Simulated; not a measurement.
# HgC4F6, PBE: a self-consistent calculation at fixed positions

Program: an electronic-structure code (development build), plane waves with its own PAW datasets. The cell is a crystal's, with a point defect. It was generated, and needn't be a real material.

## Input

Lengths are in Å, energies in eV and positions fractional. Keys for the starting density, mixing and convergence are left out.

```yaml
crystal:
  lattice:
    - [4.844443, -0.038091, 0.090431]
    - [-1.695497, 5.489254, -0.230159]
    - [-1.948335, -2.522126, 5.487285]
  atoms:
    - { symbol: Hg, position: [0.000868, 0.002736, 0.000638] }
    - { symbol: C, position: [0.213993, 0.132759, 0.812083] }
    - { symbol: F, position: [0.793225, 0.86755, 0.193869] }
    - { symbol: F, position: [0.379887, 0.005772, 0.738484] }
    - { symbol: F, position: [0.607884, 0.980602, 0.251406] }
    - { symbol: C, position: [0.196497, 0.329849, 0.74067] }
    - { symbol: C, position: [0.809822, 0.678888, 0.265333] }
    - { symbol: C, position: [0.333132, 0.406866, 0.620534] }
    - { symbol: F, position: [0.677808, 0.590778, 0.386784] }
    - { symbol: F, position: [0.032661, 0.455002, 0.784007] }
    - { symbol: F, position: [0.980058, 0.550655, 0.219746] }
kpoints:
  mp_grid: { grid: [4, 4, 4], shift: [0.5, 0.0, 0.0] }
magnetization:
  spin_polarized: false
scf:
  occupations: { method: fermi_dirac }
  lower_state_search: "off"
hamiltonian:
  pseudopotentials: { kind: paw }
  xc: pbe
basis:
  ecutwfc: 420
```

## Result

- Free energy: -19640.7178 eV per cell, -1785.5198 eV per atom (its zero depends on the PAW datasets)
- Energy extrapolated to zero smearing: -19640.5958 eV per cell
- Valence electrons: 78
- k-points at the start of the run: 32
- Spin: not polarised

Electrons near each atom are the smooth valence density's integral over a sphere (radii in Å: Hg 1.40, C 1.06, F 0.96). The spheres may overlap, only waves up to 11 Å⁻¹ are summed, and the values aren't ionic charges.

| Atom | Electrons |
|---|---|
| Hg 1 | 18.81 |
| C 2 | 4.89 |
| F 3 | 7.30 |
| F 4 | 6.85 |
| F 5 | 7.00 |
| C 6 | 5.89 |
| C 7 | 6.01 |
| C 8 | 4.06 |
| F 9 | 6.89 |
| F 10 | 6.96 |
| F 11 | 6.88 |

Long-wave Fourier components of the smooth valence density, as its integral over the cell times exp(-iG·r), in electrons:

| h k l | d, Å | Re | Im |
|---|---|---|---|
| 0 0 1 | 5.427 | 14.5 | -4.66 |
| 0 1 0 | 4.893 | 12.4 | 4.10 |
| 0 1 -1 | 4.890 | 2.06 | -0.17 |
| 1 0 -1 | 4.320 | -6.44 | -1.40 |
| 1 -1 0 | 4.212 | 15.5 | 0.08 |
| 1 0 0 | 4.174 | 18.0 | 4.47 |
| 1 -1 -1 | 3.401 | 8.66 | 5.92 |
| 1 -1 1 | 3.258 | 8.90 | -1.50 |
| 1 1 -1 | 3.097 | 2.12 | 1.03 |
| 0 1 1 | 3.021 | 32.4 | -1.42 |
| 0 1 -2 | 3.018 | 8.36 | 2.54 |
| 1 0 -2 | 2.915 | 9.68 | 0.01 |
| 1 0 1 | 2.783 | 39.6 | -1.14 |
| 0 2 -1 | 2.740 | 15.5 | 2.98 |

This state isn't known to be the ground state.
